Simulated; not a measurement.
# WSiBa2O6, PBEsol with spin-orbit coupling: a self-consistent calculation at fixed positions

Program: an electronic-structure code (development build), plane waves with its own PAW datasets. The cell is a known structure type with other elements put in, at an estimated volume. It was generated, and needn't be a real material.

## Input

Lengths are in Å, energies in eV and positions fractional. Keys for the starting density, mixing and convergence are left out.

```yaml
crystal:
  lattice:
    - [-2.89148, 2.89148, 4.082439]
    - [2.89148, -2.89148, 4.082439]
    - [2.89148, 2.89148, -4.082439]
  atoms:
    - { symbol: W, position: [0.0, 0.0, 0.0] }
    - { symbol: Si, position: [0.5, 0.5, 0.0] }
    - { symbol: Ba, position: [0.75, 0.25, 0.5] }
    - { symbol: Ba, position: [0.25, 0.75, 0.5] }
    - { symbol: O, position: [0.24, 0.238, 0.478] }
    - { symbol: O, position: [0.238, 0.76, 0.998] }
    - { symbol: O, position: [0.76, 0.762, 0.522] }
    - { symbol: O, position: [0.762, 0.24, 0.002] }
    - { symbol: O, position: [0.236, 0.236, 0.0] }
    - { symbol: O, position: [0.764, 0.764, 0.0] }
kpoints:
  mp_grid: { grid: [4, 4, 5], shift: [0.0, 0.0, 0.0] }
magnetization:
  noncollinear: true
  spin_orbit: true
scf:
  occupations: { method: fermi_dirac }
hamiltonian:
  pseudopotentials: { kind: paw_fr }
  xc: pbesol
basis:
  ecutwfc: 420
```

## Result

- Free energy: -26009.7765 eV per cell, -2600.9776 eV per atom (its zero depends on the PAW datasets)
- Energy extrapolated to zero smearing: -26009.7118 eV per cell
- Valence electrons: 74
- k-points at the start of the run: 42
- Spin: spinor wavefunctions, with every site's spin moment under 0.01 μB

Electrons near each atom are the smooth valence density's integral over a sphere (radii in Å: W 1.40, Si 1.40, Ba 1.40, O 0.95). The spheres may overlap, only waves up to 11 Å⁻¹ are summed, and the values aren't ionic charges.

| Atom | Electrons |
|---|---|
| W 1 | 13.41 |
| Si 2 | 3.28 |
| Ba 3 | 7.39 |
| Ba 4 | 7.39 |
| O 5 | 5.69 |
| O 6 | 5.69 |
| O 7 | 5.69 |
| O 8 | 5.69 |
| O 9 | 5.70 |
| O 10 | 5.70 |

Long-wave Fourier components of the smooth valence density, as its integral over the cell times exp(-iG·r), in electrons:

| h k l | d, Å | Re | Im |
|---|---|---|---|
| 0 1 0 | 4.719 | 10.5 | 0.00 |
| 0 1 -1 | 4.719 | 10.5 | 0.00 |
| 1 0 0 | 4.719 | 10.5 | 0.00 |
| 1 0 -1 | 4.719 | 10.5 | 0.00 |
| 0 0 1 | 4.089 | 11.0 | 0.00 |
| 1 -1 0 | 4.089 | 11.0 | 0.00 |
| 1 1 -1 | 4.082 | 11.1 | 0.00 |
| 1 -1 1 | 2.892 | 5.50 | 0.00 |
| 1 -1 -1 | 2.892 | 5.50 | 0.00 |
| 0 2 -1 | 2.889 | 5.54 | 0.00 |
| 1 1 0 | 2.889 | 5.54 | 0.00 |
| 1 1 -2 | 2.889 | 5.54 | 0.00 |
| 2 0 -1 | 2.889 | 5.54 | 0.00 |
| 0 1 1 | 2.466 | 4.54 | 0.00 |

This state isn't known to be the ground state.
